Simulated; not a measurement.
# PdO2Ag2, r2SCANh: a self-consistent calculation at fixed positions

Program: an electronic-structure code (development build), plane waves with its own PAW datasets. The cell is strained, with displaced atoms. It was generated, and needn't be a real material.

## Input

Lengths are in Å, energies in eV and positions fractional. Keys for the starting density, mixing and convergence are left out.

```yaml
crystal:
  lattice:
    - [-0.105511, 3.060728, -0.046459]
    - [4.566744, -0.159781, 0.068635]
    - [2.156051, 1.526908, -4.968593]
  atoms:
    - { symbol: Pd, position: [0.998711, 0.990589, 0.967432], spin: 1.0 }
    - { symbol: O, position: [0.39141, 0.82997, 0.283233], spin: 0.0 }
    - { symbol: O, position: [0.652544, 0.161875, 0.683136], spin: 0.0 }
    - { symbol: Ag, position: [0.389505, 0.351111, 0.285576], spin: 0.0 }
    - { symbol: Ag, position: [0.728495, 0.677785, 0.689276], spin: 0.0 }
kpoints:
  mp_grid: { grid: [4, 3, 2], shift: [0, 0, 0] }
magnetization:
  spin_polarized: true
scf:
  occupations: { method: gaussian, width: 0.1121 }
hamiltonian:
  pseudopotentials: { kind: paw }
  xc: r2scanh
basis:
  ecutwfc: 500
```

## Result

The hybrid ran on the mesh above. Its free energy and density were then corrected to a 6×4×4 mesh, by adding the change that an r2SCAN run showed between the two meshes.

- Free energy: -23325.2619 eV per cell, -4665.0524 eV per atom (its zero depends on the PAW datasets)
- Valence electrons: 68
- k-points at the start of the run: 14
- Spin: collinear, with every site's spin moment under 0.01 μB

Electrons near each atom are the smooth valence density's integral over a sphere (radii in Å: Pd 1.40, O 0.95, Ag 1.40). The spheres may overlap, only waves up to 11 Å⁻¹ are summed, and the values aren't ionic charges.

| Atom | Electrons |
|---|---|
| Pd 1 | 17.34 |
| O 2 | 5.58 |
| O 3 | 5.61 |
| Ag 4 | 17.99 |
| Ag 5 | 18.01 |

Long-wave Fourier components of the smooth valence density, as its integral over the cell times exp(-iG·r), in electrons:

| h k l | d, Å | Re | Im |
|---|---|---|---|
| 0 0 1 | 4.976 | 1.89 | 1.94 |
| 0 1 0 | 4.189 | 3.57 | 2.42 |
| 0 1 1 | 4.100 | 0.27 | 4.76 |
| 1 0 1 | 2.944 | -9.57 | 7.54 |
| 1 0 0 | 2.896 | -5.69 | 5.27 |
| 0 1 -1 | 2.719 | 25.0 | -4.74 |
| 0 1 2 | 2.647 | 22.9 | 4.35 |
| 1 -1 0 | 2.622 | 24.4 | -5.55 |
| 0 0 2 | 2.488 | -14.7 | -0.15 |
| 1 1 1 | 2.460 | 21.2 | -5.17 |
| 1 -1 1 | 2.360 | 7.67 | 2.26 |
| 1 -1 -1 | 2.281 | 3.05 | -0.13 |
| 1 0 2 | 2.280 | 32.4 | 0.41 |
| 0 2 1 | 2.279 | 34.5 | 1.78 |

This state isn't known to be the ground state.
